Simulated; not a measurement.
# Zn2SrSb2, PBEsol: a self-consistent calculation at fixed positions

Program: an electronic-structure code (development build), plane waves with its own PAW datasets. The cell is a slab in vacuum. It was generated, and needn't be a real material.

## Input

Lengths are in Å, energies in eV and positions fractional. Keys for the starting density, mixing and convergence are left out.

```yaml
crystal:
  lattice:
    - [4.468475, 0.0, 0.0]
    - [-0.174427, -7.768675, 0.0]
    - [0.0, 0.0, 13.735705]
  atoms:
    - { symbol: Zn, position: [0.394875, 0.656698, 0.038974] }
    - { symbol: Zn, position: [0.940776, 0.369825, 0.151766] }
    - { symbol: Sr, position: [0.408814, 0.996746, 0.224105] }
    - { symbol: Sb, position: [0.355134, 0.286129, 0.073888] }
    - { symbol: Sb, position: [0.931076, 0.710079, 0.145999] }
kpoints:
  mp_grid: { grid: [4, 3, 1], shift: [0.0, 0.5, 0.0] }
magnetization:
  spin_polarized: false
scf:
  occupations: { method: fermi_dirac }
  lower_state_search: "off"
hamiltonian:
  pseudopotentials: { kind: paw }
  xc: pbesol
basis:
  ecutwfc: 420
```

## Result

- Free energy: -22868.3601 eV per cell, -4573.6720 eV per atom (its zero depends on the PAW datasets)
- Energy extrapolated to zero smearing: -22868.3406 eV per cell
- Valence electrons: 64
- k-points at the start of the run: 7
- Spin: not polarised

Electrons near each atom are the smooth valence density's integral over a sphere (radii in Å: Zn 1.40, Sr 1.40, Sb 1.40). The spheres may overlap, only waves up to 11 Å⁻¹ are summed, and the values aren't ionic charges.

| Atom | Electrons |
|---|---|
| Zn 1 | 11.01 |
| Zn 2 | 11.39 |
| Sr 3 | 8.02 |
| Sb 4 | 13.26 |
| Sb 5 | 13.19 |

Long-wave Fourier components of the smooth valence density, as its integral over the cell times exp(-iG·r), in electrons:

| h k l | d, Å | Re | Im |
|---|---|---|---|
| 0 0 1 | 13.736 | 41.8 | -39.9 |
| 0 1 0 | 7.769 | -12.0 | 1.22 |
| 0 0 2 | 6.868 | 2.79 | -42.1 |
| 0 1 1 | 6.762 | -13.1 | 4.08 |
| 0 1 -1 | 6.762 | -13.8 | -3.27 |
| 0 1 2 | 5.146 | -11.4 | 11.8 |
| 0 1 -2 | 5.146 | -9.15 | -12.4 |
| 0 0 3 | 4.579 | -14.4 | -19.5 |
| 1 0 0 | 4.467 | -0.57 | -10.3 |
| 1 0 1 | 4.248 | -5.23 | -14.8 |
| 1 0 -1 | 4.248 | -0.85 | -4.05 |
| 0 1 3 | 3.945 | -1.59 | 15.2 |
| 0 1 -3 | 3.945 | 4.54 | -13.0 |
| 1 -1 0 | 3.911 | -2.48 | -4.73 |

This state isn't known to be the ground state.
